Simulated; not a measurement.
# Sr3Cr2F8, PBE: a self-consistent calculation at fixed positions

Program: an electronic-structure code (development build), plane waves with its own PAW datasets. The cell is a known structure type with other elements put in, at an estimated volume. It was generated, and needn't be a real material.

## Input

Lengths are in Å, energies in eV and positions fractional. Keys for the starting density, mixing and convergence are left out.

```yaml
crystal:
  lattice:
    - [2.874497, 4.978772, 0.0]
    - [-2.874497, 4.978772, 0.0]
    - [0.0, -3.319181, 6.96694]
  atoms:
    - { symbol: Sr, position: [0.0, 0.0, 0.0] }
    - { symbol: Sr, position: [0.203, 0.203, 0.609] }
    - { symbol: Sr, position: [0.797, 0.797, 0.391] }
    - { symbol: Cr, position: [0.405, 0.405, 0.215] }
    - { symbol: Cr, position: [0.595, 0.595, 0.785] }
    - { symbol: F, position: [0.323, 0.323, 0.969] }
    - { symbol: F, position: [0.677, 0.677, 0.031] }
    - { symbol: F, position: [0.733, 0.225, 0.691] }
    - { symbol: F, position: [0.733, 0.733, 0.691] }
    - { symbol: F, position: [0.225, 0.733, 0.691] }
    - { symbol: F, position: [0.267, 0.775, 0.309] }
    - { symbol: F, position: [0.775, 0.267, 0.309] }
    - { symbol: F, position: [0.267, 0.267, 0.309] }
kpoints:
  mp_grid: { grid: [4, 4, 3], shift: [0.0, 0.0, 0.5] }
magnetization:
  spin_polarized: false
scf:
  occupations: { method: fermi_dirac }
  lower_state_search: "off"
hamiltonian:
  pseudopotentials: { kind: paw }
  xc: pbe
basis:
  ecutwfc: 420
```

## Result

- Free energy: -23858.7081 eV per cell, -1835.2852 eV per atom (its zero depends on the PAW datasets)
- Energy extrapolated to zero smearing: -23858.4748 eV per cell
- Valence electrons: 114
- k-points at the start of the run: 17
- Spin: not polarised

Electrons near each atom are the smooth valence density's integral over a sphere (radii in Å: Sr 1.40, Cr 1.40, F 0.96). The spheres may overlap, only waves up to 11 Å⁻¹ are summed, and the values aren't ionic charges.

| Atom | Electrons |
|---|---|
| Sr 1 | 7.98 |
| Sr 2 | 8.03 |
| Sr 3 | 8.03 |
| Cr 4 | 15.22 |
| Cr 5 | 15.22 |
| F 6 | 6.79 |
| F 7 | 6.79 |
| F 8 | 6.76 |
| F 9 | 6.76 |
| F 10 | 6.76 |
| F 11 | 6.76 |
| F 12 | 6.76 |
| F 13 | 6.76 |

Long-wave Fourier components of the smooth valence density, as its integral over the cell times exp(-iG·r), in electrons:

| h k l | d, Å | Re | Im |
|---|---|---|---|
| 0 0 1 | 6.967 | -0.32 | 0.00 |
| 1 1 -1 | 4.843 | -14.8 | 0.00 |
| 0 1 0 | 4.843 | -14.8 | 0.00 |
| 1 0 0 | 4.843 | -14.8 | 0.00 |
| 1 1 0 | 4.495 | 8.32 | 0.00 |
| 0 1 -1 | 4.495 | 8.32 | 0.00 |
| 1 0 -1 | 4.495 | 8.32 | 0.00 |
| 1 1 -2 | 3.604 | -19.4 | 0.00 |
| 0 1 1 | 3.604 | -19.4 | 0.00 |
| 1 0 1 | 3.604 | -19.4 | 0.00 |
| 0 0 2 | 3.483 | -26.1 | 0.00 |
| 1 1 1 | 3.201 | 18.6 | 0.00 |
| 0 1 -2 | 3.201 | 18.6 | 0.00 |
| 1 0 -2 | 3.201 | 18.6 | 0.00 |

This state isn't known to be the ground state.
